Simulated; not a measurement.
# TiB2, PBE: a self-consistent calculation at fixed positions

Program: an electronic-structure code (development build), plane waves with its own PAW datasets. The cell is strained, with displaced atoms. It was generated, and needn't be a real material.

## Input

Lengths are in Å, energies in eV and positions fractional. Keys for the starting density, mixing and convergence are left out.

```yaml
crystal:
  lattice:
    - [1.491659, 2.583377, 0.000241]
    - [-1.491582, 2.583333, 0.000242]
    - [-2.0e-06, 0.000298, 3.186329]
  atoms:
    - { symbol: Ti, position: [0.003104, 0.972336, 0.036855] }
    - { symbol: B, position: [0.335672, 0.321815, 0.510459] }
    - { symbol: B, position: [0.588803, 0.725323, 0.464073] }
kpoints:
  mp_grid: { grid: [7, 7, 6], shift: [0.0, 0.0, 0.0] }
magnetization:
  spin_polarized: false
scf:
  occupations: { method: fermi_dirac }
  lower_state_search: "off"
hamiltonian:
  pseudopotentials: { kind: paw }
  xc: pbe
basis:
  ecutwfc: 420
```

## Result

- Free energy: -2813.7648 eV per cell, -937.9216 eV per atom (its zero depends on the PAW datasets)
- Energy extrapolated to zero smearing: -2813.7599 eV per cell
- Valence electrons: 18
- k-points at the start of the run: 148
- Spin: not polarised

Electrons near each atom are the smooth valence density's integral over a sphere (radii in Å: Ti 1.40, B 1.15). The spheres may overlap, only waves up to 11 Å⁻¹ are summed, and the values aren't ionic charges.

| Atom | Electrons |
|---|---|
| Ti 1 | 11.69 |
| B 2 | 3.60 |
| B 3 | 3.67 |

Long-wave Fourier components of the smooth valence density, as its integral over the cell times exp(-iG·r), in electrons:

| h k l | d, Å | Re | Im |
|---|---|---|---|
| 0 0 1 | 3.186 | 4.43 | -2.07 |
| 1 0 0 | 2.583 | 4.83 | -0.52 |
| 0 1 0 | 2.583 | 5.69 | 1.22 |
| 1 1 0 | 2.583 | 5.26 | 0.89 |
| 1 1 1 | 2.007 | 5.16 | -0.30 |
| 1 0 1 | 2.007 | 5.56 | -0.87 |
| 0 1 1 | 2.007 | 5.26 | -0.31 |
| 1 0 -1 | 2.007 | 5.43 | 1.13 |
| 0 1 -1 | 2.007 | 4.51 | 1.85 |
| 1 1 -1 | 2.006 | 5.15 | 1.81 |
| 0 0 2 | 1.593 | 3.32 | -1.39 |
| 1 -1 0 | 1.492 | 2.92 | -0.52 |
| 2 1 0 | 1.492 | 3.01 | 0.44 |
| 1 2 0 | 1.492 | 2.80 | 0.94 |

This state isn't known to be the ground state.
